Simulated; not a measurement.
# Ta6Al2C4, r2SCAN +U: a self-consistent calculation at fixed positions

Program: an electronic-structure code (development build), plane waves with its own PAW datasets. The cell is strained, with displaced atoms. It was generated, and needn't be a real material.

## Input

Lengths are in Å, energies in eV and positions fractional. Keys for the starting density, mixing and convergence are left out.

```yaml
crystal:
  lattice:
    - [1.552693, 2.660122, 0.021999]
    - [-1.544279, 2.655265, -0.038334]
    - [0.373625, -0.058405, 19.832948]
  atoms:
    - { symbol: Ta, position: [0.312728, 0.317619, 0.132213] }
    - { symbol: Ta, position: [0.701416, 0.631608, 0.635905] }
    - { symbol: Ta, position: [0.37312, 0.292829, 0.377865] }
    - { symbol: Ta, position: [0.590779, 0.730881, 0.867765] }
    - { symbol: Ta, position: [0.988127, 0.953308, 0.504553] }
    - { symbol: Ta, position: [0.976942, 0.048366, 0.994279] }
    - { symbol: Al, position: [0.970562, 0.017833, 0.748154] }
    - { symbol: Al, position: [0.030902, 0.026838, 0.245647] }
    - { symbol: C, position: [0.663385, 0.673346, 0.07346] }
    - { symbol: C, position: [0.330501, 0.374693, 0.575882] }
    - { symbol: C, position: [0.65046, 0.650566, 0.434418] }
    - { symbol: C, position: [0.324871, 0.359041, 0.933959] }
kpoints:
  mp_grid: { grid: [7, 7, 1], shift: [0.5, 0.5, 0.5] }
magnetization:
  spin_polarized: false
scf:
  occupations: { method: cold, width: 0.0235 }
  lower_state_search: "off"
hamiltonian:
  pseudopotentials: { kind: paw }
  xc: r2scan
  hubbard:
    projectors: all-electron-ortho-atomic
    sites: [{ species: Ta, l: d, u_eff: 5.36 }]
basis:
  ecutwfc: 500
```

## Result

- Free energy: -61721.4638 eV per cell, -5143.4553 eV per atom (its zero depends on the PAW datasets)
- Energy extrapolated to zero smearing: -61721.4639 eV per cell
- Valence electrons: 100
- k-points at the start of the run: 25
- Spin: not polarised

Electrons near each atom are the smooth valence density's integral over a sphere (radii in Å: Ta 1.40, Al 1.40, C 1.06). The spheres may overlap, only waves up to 11 Å⁻¹ are summed, and the values aren't ionic charges.

| Atom | Electrons |
|---|---|
| Ta 1 | 11.54 |
| Ta 2 | 11.56 |
| Ta 3 | 11.54 |
| Ta 4 | 11.39 |
| Ta 5 | 11.54 |
| Ta 6 | 11.56 |
| Al 7 | 2.15 |
| Al 8 | 2.04 |
| C 9 | 4.14 |
| C 10 | 4.24 |
| C 11 | 4.29 |
| C 12 | 4.29 |

Eigenvalues of the Hubbard occupation matrices (for one spin):

- Ta 1 5d: 0.29 0.30 0.43 0.46 0.48
- Ta 2 5d: 0.30 0.31 0.41 0.46 0.48
- Ta 3 5d: 0.30 0.33 0.40 0.43 0.47
- Ta 4 5d: 0.34 0.34 0.38 0.44 0.45
- Ta 5 5d: 0.34 0.35 0.38 0.39 0.41
- Ta 6 5d: 0.30 0.35 0.38 0.39 0.41

Long-wave Fourier components of the smooth valence density, as the integral over the cell of the density times exp(-iG·r), in electrons:

| h k l | d, Å | Re | Im |
|---|---|---|---|
| 0 0 1 | 19.822 | -0.29 | 1.65 |
| 0 0 2 | 9.911 | 25.1 | -0.47 |
| 0 0 3 | 6.607 | -1.00 | -0.02 |
| 0 0 4 | 4.955 | -18.5 | 4.25 |
| 0 0 5 | 3.964 | 1.34 | 0.31 |
| 0 0 6 | 3.304 | 9.59 | 1.13 |
| 0 0 7 | 2.832 | 1.17 | 5.46 |
| 1 0 0 | 2.679 | -5.15 | 0.15 |
| 0 1 0 | 2.671 | -2.12 | -0.53 |
| 1 0 1 | 2.665 | -10.5 | -1.72 |
| 0 1 -1 | 2.660 | 13.8 | -1.39 |
| 1 1 0 | 2.658 | -3.82 | 0.26 |
| 1 0 -1 | 2.644 | 9.24 | -1.84 |
| 1 1 -1 | 2.636 | -10.8 | -5.01 |

This state isn't known to be the ground state.
